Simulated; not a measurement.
# Ba2F12Cr2, a composed functional: a self-consistent calculation at fixed positions

Program: an electronic-structure code (development build), plane waves with its own PAW datasets. The cell is strained, with displaced atoms. It was generated, and needn't be a real material.

## Input

Lengths are in Å, energies in eV and positions fractional. Keys for the starting density, mixing and convergence are left out.

```yaml
crystal:
  lattice:
    - [3.648557, 2.056373, 2.335169]
    - [-3.671252, -2.178333, 4.81374]
    - [3.576554, -6.153263, 0.096796]
  atoms:
    - { symbol: Ba, position: [0.503156, 0.509536, 0.991264] }
    - { symbol: Ba, position: [0.492405, 0.008486, 0.497129] }
    - { symbol: F, position: [0.255165, 0.07852, 0.18766] }
    - { symbol: F, position: [0.275817, 0.580583, 0.704748] }
    - { symbol: F, position: [0.275792, 0.572636, 0.305789] }
    - { symbol: F, position: [0.267864, 0.085472, 0.819571] }
    - { symbol: F, position: [0.907732, 0.256956, 0.992847] }
    - { symbol: F, position: [0.889007, 0.757961, 0.512289] }
    - { symbol: F, position: [0.727343, 0.434063, 0.303019] }
    - { symbol: F, position: [0.750475, 0.919466, 0.802865] }
    - { symbol: F, position: [0.109835, 0.728009, 0.00578] }
    - { symbol: F, position: [0.108256, 0.233447, 0.511057] }
    - { symbol: F, position: [0.750981, 0.911802, 0.18615] }
    - { symbol: F, position: [0.732503, 0.406944, 0.700302] }
    - { symbol: Cr, position: [0.001005, 0.99563, 0.005682] }
    - { symbol: Cr, position: [0.998627, 0.48096, 0.516011] }
kpoints:
  mp_grid: { grid: [4, 3, 3], shift: [0.5, 0.5, 0.5] }
magnetization:
  spin_polarized: false
scf:
  occupations: { method: fermi_dirac }
  lower_state_search: "off"
hamiltonian:
  pseudopotentials: { kind: paw }
  xc: { exchange: { pbe: 0.42, rpw86: 0.58 }, correlation: lyp }
basis:
  ecutwfc: 420
```

## Result

- Free energy: -28512.3223 eV per cell, -1782.0201 eV per atom (its zero depends on the PAW datasets)
- Energy extrapolated to zero smearing: -28511.9725 eV per cell
- Valence electrons: 132
- k-points at the start of the run: 18
- Spin: not polarised

Electrons near each atom are the smooth valence density's integral over a sphere (radii in Å: Ba 1.40, F 0.96, Cr 1.40). The spheres may overlap, only waves up to 11 Å⁻¹ are summed, and the values aren't ionic charges.

| Atom | Electrons |
|---|---|
| Ba 1 | 7.38 |
| Ba 2 | 7.32 |
| F 3 | 6.73 |
| F 4 | 6.71 |
| F 5 | 6.68 |
| F 6 | 6.72 |
| F 7 | 6.70 |
| F 8 | 6.67 |
| F 9 | 6.67 |
| F 10 | 6.70 |
| F 11 | 6.70 |
| F 12 | 6.73 |
| F 13 | 6.74 |
| F 14 | 6.73 |
| Cr 15 | 15.26 |
| Cr 16 | 14.44 |

Long-wave Fourier components of the smooth valence density, as its integral over the cell times exp(-iG·r), in electrons:

| h k l | d, Å | Re | Im |
|---|---|---|---|
| 0 0 1 | 7.115 | 1.87 | 2.35 |
| 0 1 0 | 6.282 | -0.59 | -1.04 |
| 0 1 1 | 4.758 | 25.1 | 0.85 |
| 1 0 0 | 4.682 | 26.0 | -0.52 |
| 0 1 -1 | 4.662 | 22.2 | 3.27 |
| 1 -1 0 | 4.214 | 3.74 | 0.90 |
| 1 0 1 | 3.952 | 0.60 | -0.13 |
| 1 0 -1 | 3.872 | 1.78 | -2.01 |
| 1 -1 1 | 3.636 | 18.7 | -2.70 |
| 1 -1 -1 | 3.616 | 21.0 | 1.63 |
| 0 0 2 | 3.558 | 16.5 | -3.04 |
| 1 1 0 | 3.418 | 0.96 | -1.30 |
| 0 2 0 | 3.141 | 27.4 | 0.48 |
| 0 1 2 | 3.123 | 3.12 | -1.58 |

This state isn't known to be the ground state.
